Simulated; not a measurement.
# CdCo3N2SnMn3, r2SCAN +U: a self-consistent calculation at fixed positions

Program: an electronic-structure code (development build), plane waves with its own PAW datasets. The cell is a stack of two films. It was generated, and needn't be a real material.

## Input

Lengths are in Å, energies in eV and positions fractional. Keys for the starting density, mixing and convergence are left out.

```yaml
crystal:
  lattice:
    - [3.869156, 0.011005, -0.036499]
    - [-0.011005, -3.688072, 0.01324]
    - [-0.080356, -0.029149, 8.484362]
  atoms:
    - { symbol: Cd, position: [0.554833, 0.768746, 0.115657] }
    - { symbol: Co, position: [0.555031, 0.274859, 0.320928], spin: 3.0 }
    - { symbol: Co, position: [0.047504, 0.313398, 0.104323], spin: 3.0 }
    - { symbol: Co, position: [0.070295, 0.825181, 0.323172], spin: 3.0 }
    - { symbol: "N", position: [0.067566, 0.304615, 0.31805] }
    - { symbol: Sn, position: [0.334492, 0.022021, 0.581339] }
    - { symbol: Mn, position: [0.786969, 0.032908, 0.846654], spin: 4.5 }
    - { symbol: Mn, position: [0.343079, 0.539702, 0.852187], spin: 4.5 }
    - { symbol: Mn, position: [0.775892, 0.505979, 0.596112], spin: 4.5 }
    - { symbol: "N", position: [0.823262, 0.560173, 0.863436] }
kpoints:
  mp_grid: { grid: [5, 5, 2], shift: [0.5, 0.0, 0.0] }
magnetization:
  spin_polarized: true
scf:
  occupations: { method: fermi_dirac, width: 0.0144 }
hamiltonian:
  pseudopotentials: { kind: paw }
  xc: r2scan
  hubbard:
    projectors: all-electron-ortho-atomic
    sites:
      - { species: Co, l: d, u_eff: 5.4 }
      - { species: Mn, l: d, u_eff: 2.03 }
basis:
  ecutwfc: 500
```

## Result

- Free energy: -42170.1590 eV per cell, -4217.0159 eV per atom (its zero depends on the PAW datasets)
- Energy extrapolated to zero smearing: -42170.1581 eV per cell
- Valence electrons: 140
- k-points at the start of the run: 26
- Spin: collinear
- Total spin moment of the cell: about 4.8 μB

Electrons near each atom are the smooth valence density's integral over a sphere (radii in Å: Cd 1.40, Co 1.39, N 1.02, Sn 1.40, Mn 1.40). The spheres may overlap, only waves up to 11 Å⁻¹ are summed, and the values aren't ionic charges. The spin moments are the program's own, from other spheres that don't overlap.

| Atom | Electrons | Spin moment, μB |
|---|---|---|
| Cd 1 | 19.25 | -0.02 |
| Co 2 | 17.34 | 1.42 |
| Co 3 | 17.17 | 1.55 |
| Co 4 | 17.49 | -1.80 |
| N 5 | 5.28 | -0.20 |
| Sn 6 | 12.72 | -0.09 |
| Mn 7 | 15.32 | -3.00 |
| Mn 8 | 15.03 | 3.20 |
| Mn 9 | 14.46 | 3.71 |
| N 10 | 5.27 | -0.03 |

Long-wave Fourier components of the smooth valence density, as its integral over the cell times exp(-iG·r), in electrons:

| h k l | d, Å | Re | Im |
|---|---|---|---|
| 0 0 1 | 8.483 | 7.57 | -15.1 |
| 0 0 2 | 4.242 | -13.4 | 2.78 |
| 1 0 0 | 3.869 | -3.38 | 6.56 |
| 0 1 0 | 3.688 | -6.26 | -1.69 |
| 1 0 -1 | 3.545 | 8.02 | 6.48 |
| 1 0 1 | 3.495 | -8.04 | -1.68 |
| 0 1 1 | 3.391 | -8.70 | 0.30 |
| 0 1 -1 | 3.374 | -1.90 | 9.50 |
| 1 0 -2 | 2.885 | -3.02 | -3.53 |
| 1 0 2 | 2.832 | 1.52 | 2.42 |
| 0 0 3 | 2.828 | -4.82 | 9.41 |
| 0 1 2 | 2.793 | 0.35 | 5.91 |
| 0 1 -2 | 2.773 | -4.91 | -3.86 |
| 1 -1 0 | 2.677 | -0.86 | 2.66 |

This state isn't known to be the ground state.
